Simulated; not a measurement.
# Rh4K2, LDA with spin-orbit coupling: a self-consistent calculation at fixed positions

Program: an electronic-structure code (development build), plane waves with its own PAW datasets. The cell is a known structure type with other elements put in, at an estimated volume. It was generated, and needn't be a real material.

## Input

Lengths are in Å, energies in eV and positions fractional. Keys for the starting density, mixing and convergence are left out.

```yaml
crystal:
  lattice:
    - [0.0, 4.678357, 0.0]
    - [3.671966, -2.339178, 3.975697]
    - [3.671966, 2.339178, -3.975697]
  atoms:
    - { symbol: Rh, position: [0.337, 0.277, 0.103], spin: 1, spin_axis: [0.0, 1.0, 0.0] }
    - { symbol: Rh, position: [0.337, 0.897, 0.723], spin: 1, spin_axis: [0.0, 1.0, 0.0] }
    - { symbol: Rh, position: [0.663, 0.103, 0.277], spin: 1, spin_axis: [0.0, 1.0, 0.0] }
    - { symbol: Rh, position: [0.663, 0.723, 0.897], spin: 1, spin_axis: [0.0, 1.0, 0.0] }
    - { symbol: K, position: [0.953, 0.703, 0.297] }
    - { symbol: K, position: [0.047, 0.297, 0.703] }
kpoints:
  mp_grid: { grid: [5, 4, 4], shift: [0.5, 0.5, 0.5] }
magnetization:
  noncollinear: true
  spin_orbit: true
scf:
  occupations: { method: fermi_dirac, width: 0.0366 }
hamiltonian:
  pseudopotentials: { kind: paw_fr }
  xc: lda
basis:
  ecutwfc: 420
```

## Result

- Free energy: -28108.2045 eV per cell, -4684.7008 eV per atom (its zero depends on the PAW datasets)
- Energy extrapolated to zero smearing: -28108.1819 eV per cell
- Valence electrons: 86
- k-points at the start of the run: 26
- Spin: spinor wavefunctions
- Total spin moment of the cell: about (0.0, 0.2, 2.1) μB

Electrons near each atom are the smooth valence density's integral over a sphere (radii in Å: Rh 1.40, K 1.40). The spheres may overlap, only waves up to 11 Å⁻¹ are summed, and the values aren't ionic charges. The spin moments are the program's own, under a smooth weight round each atom that overlaps its neighbours', so an atom can show some of a neighbour's spin and they needn't add up to the total.

| Atom | Electrons | Spin moment (x, y, z), μB |
|---|---|---|
| Rh 1 | 15.96 | 0.00, 0.05, 0.45 |
| Rh 2 | 15.96 | 0.00, 0.05, 0.45 |
| Rh 3 | 15.96 | 0.00, 0.05, 0.45 |
| Rh 4 | 15.96 | 0.00, 0.05, 0.45 |
| K 5 | 7.94 | 0.00, 0.00, 0.00 |
| K 6 | 7.94 | 0.00, 0.00, 0.00 |

Long-wave Fourier components of the smooth valence density, as its integral over the cell times exp(-iG·r), in electrons:

| h k l | d, Å | Re | Im |
|---|---|---|---|
| 0 0 1 | 5.395 | 14.2 | 0.00 |
| 0 1 0 | 5.395 | 14.2 | 0.00 |
| 1 0 0 | 4.032 | -15.0 | 0.00 |
| 1 -1 1 | 4.032 | 15.0 | 0.00 |
| 0 1 -1 | 3.976 | 13.3 | 0.00 |
| 0 1 1 | 3.672 | -24.1 | 0.00 |
| 1 0 -1 | 2.801 | -18.4 | 0.00 |
| 1 1 0 | 2.801 | -18.4 | 0.00 |
| 1 -2 1 | 2.801 | 18.4 | 0.00 |
| 1 -1 2 | 2.801 | 18.4 | 0.00 |
| 1 0 2 | 2.715 | -23.5 | 0.00 |
| 1 1 1 | 2.715 | 23.5 | 0.00 |
| 1 -2 0 | 2.715 | -23.5 | 0.00 |
| 1 -1 -1 | 2.715 | 23.5 | 0.00 |

This state isn't known to be the ground state.
